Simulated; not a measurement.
# Co2B6V2, r2SCAN: a self-consistent calculation at fixed positions

Program: an electronic-structure code (development build), plane waves with its own PAW datasets. The cell is strained, with displaced atoms. It was generated, and needn't be a real material.

## Input

Lengths are in Å, energies in eV and positions fractional. Keys for the starting density, mixing and convergence are left out.

```yaml
crystal:
  lattice:
    - [3.063582, 0.008279, 0.004676]
    - [1.507894, -8.776924, 0.024472]
    - [-0.004583, 0.007517, -2.977556]
  atoms:
    - { symbol: Co, position: [0.186942, 0.588515, 0.743197] }
    - { symbol: Co, position: [0.791161, 0.40554, 0.25942] }
    - { symbol: B, position: [0.670008, 0.682991, 0.700237] }
    - { symbol: B, position: [0.385468, 0.29719, 0.215384] }
    - { symbol: V, position: [0.890867, 0.143967, 0.75991] }
    - { symbol: V, position: [0.084347, 0.875189, 0.253272] }
    - { symbol: B, position: [0.324074, 0.348441, 0.71872] }
    - { symbol: B, position: [0.677349, 0.648933, 0.257731] }
    - { symbol: B, position: [0.452792, 0.94997, 0.720433] }
    - { symbol: B, position: [0.477147, 0.064172, 0.257221] }
kpoints:
  mp_grid: { grid: [6, 2, 6], shift: [0.0, 0.5, 0.0] }
magnetization:
  spin_polarized: false
scf:
  occupations: { method: fermi_dirac }
  lower_state_search: "off"
hamiltonian:
  pseudopotentials: { kind: paw }
  xc: r2scan
basis:
  ecutwfc: 500
```

## Result

- Free energy: -17036.2012 eV per cell, -1703.6201 eV per atom (its zero depends on the PAW datasets)
- Energy extrapolated to zero smearing: -17036.1228 eV per cell
- Valence electrons: 78
- k-points at the start of the run: 36
- Spin: not polarised

Electrons near each atom are the smooth valence density's integral over a sphere (radii in Å: Co 1.39, B 1.15, V 1.40). The spheres may overlap, only waves up to 11 Å⁻¹ are summed, and the values aren't ionic charges.

| Atom | Electrons |
|---|---|
| Co 1 | 17.99 |
| Co 2 | 17.92 |
| B 3 | 4.41 |
| B 4 | 4.20 |
| V 5 | 12.81 |
| V 6 | 12.72 |
| B 7 | 3.70 |
| B 8 | 3.78 |
| B 9 | 3.41 |
| B 10 | 3.38 |

Long-wave Fourier components of the smooth valence density, as its integral over the cell times exp(-iG·r), in electrons:

| h k l | d, Å | Re | Im |
|---|---|---|---|
| 0 1 0 | 8.781 | -11.2 | -1.86 |
| 0 2 0 | 4.390 | 8.26 | 0.03 |
| 1 0 0 | 3.021 | 16.1 | 1.36 |
| 1 1 0 | 3.015 | 17.2 | 0.51 |
| 0 0 1 | 2.978 | -1.83 | -0.06 |
| 0 3 0 | 2.927 | -2.84 | 3.04 |
| 0 1 -1 | 2.824 | 3.89 | 0.08 |
| 0 1 1 | 2.816 | -1.39 | -2.04 |
| 1 -1 0 | 2.720 | -14.5 | -1.95 |
| 1 2 0 | 2.708 | -6.85 | -2.58 |
| 0 2 -1 | 2.470 | -33.3 | 0.10 |
| 0 2 1 | 2.458 | 31.9 | -1.23 |
| 1 -2 0 | 2.315 | 10.1 | -1.47 |
| 1 3 0 | 2.303 | 14.3 | 3.08 |

This state isn't known to be the ground state.
